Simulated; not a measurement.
# Ge4Zr2, HSE06: a self-consistent calculation at fixed positions

Program: an electronic-structure code (development build), plane waves with its own PAW datasets. The cell matches entry 2310672 of the Crystallography Open Database, at 0.998 times its volume per atom.

## Input

Lengths are in Å, energies in eV and positions fractional. Keys for the starting density, mixing and convergence are left out.

```yaml
crystal:
  lattice:
    - [3.787232, 0.0, 0.0]
    - [1.893616, -7.483413, 0.0]
    - [0.0, 0.0, -3.758547]
  atoms:
    - { symbol: Ge, position: [0.75, 0.5, 0.75] }
    - { symbol: Ge, position: [0.25, 0.5, 0.25] }
    - { symbol: Zr, position: [0.106, 0.788, 0.75] }
    - { symbol: Zr, position: [0.894, 0.212, 0.25] }
    - { symbol: Ge, position: [0.441, 0.118, 0.75] }
    - { symbol: Ge, position: [0.559, 0.882, 0.25] }
kpoints:
  mp_grid: { grid: [3, 2, 3], shift: [0, 0, 0] }
magnetization:
  spin_polarized: false
scf:
  occupations: { method: fermi_dirac, width: 0.0844 }
hamiltonian:
  pseudopotentials: { kind: paw }
  xc: hse06
basis:
  ecutwfc: 420
```

## Result

The hybrid ran on the mesh above. Its free energy and density were then corrected to a 5×3×5 mesh, by adding the change that a PBE run showed between the two meshes.

- Free energy: -25559.4632 eV per cell, -4259.9105 eV per atom (its zero depends on the PAW datasets)
- Valence electrons: 80
- k-points at the start of the run: 8
- Spin: not polarised

Electrons near each atom are the smooth valence density's integral over a sphere (radii in Å: Ge 1.40, Zr 1.40). The spheres may overlap, only waves up to 11 Å⁻¹ are summed, and the values aren't ionic charges.

| Atom | Electrons |
|---|---|
| Ge 1 | 13.11 |
| Ge 2 | 13.11 |
| Zr 3 | 10.11 |
| Zr 4 | 10.11 |
| Ge 5 | 13.21 |
| Ge 6 | 13.21 |

Long-wave Fourier components of the smooth valence density, as its integral over the cell times exp(-iG·r), in electrons:

| h k l | d, Å | Re | Im |
|---|---|---|---|
| 0 1 0 | 7.483 | -1.89 | 0.00 |
| 0 2 0 | 3.742 | 10.3 | 0.00 |
| 1 0 0 | 3.671 | -8.56 | 0.00 |
| 1 1 0 | 3.671 | -8.56 | 0.00 |
| 0 1 1 | 3.359 | 0.97 | 0.00 |
| 0 1 -1 | 3.359 | -0.97 | 0.00 |
| 1 2 0 | 3.017 | -13.5 | 0.00 |
| 1 -1 0 | 3.017 | -13.5 | 0.00 |
| 0 2 1 | 2.652 | 13.4 | 0.00 |
| 0 2 -1 | 2.652 | -13.4 | 0.00 |
| 1 0 1 | 2.626 | -5.29 | 0.00 |
| 1 0 -1 | 2.626 | 5.29 | 0.00 |
| 1 1 1 | 2.626 | 5.29 | 0.00 |
| 1 1 -1 | 2.626 | -5.29 | 0.00 |

This state isn't known to be the ground state.
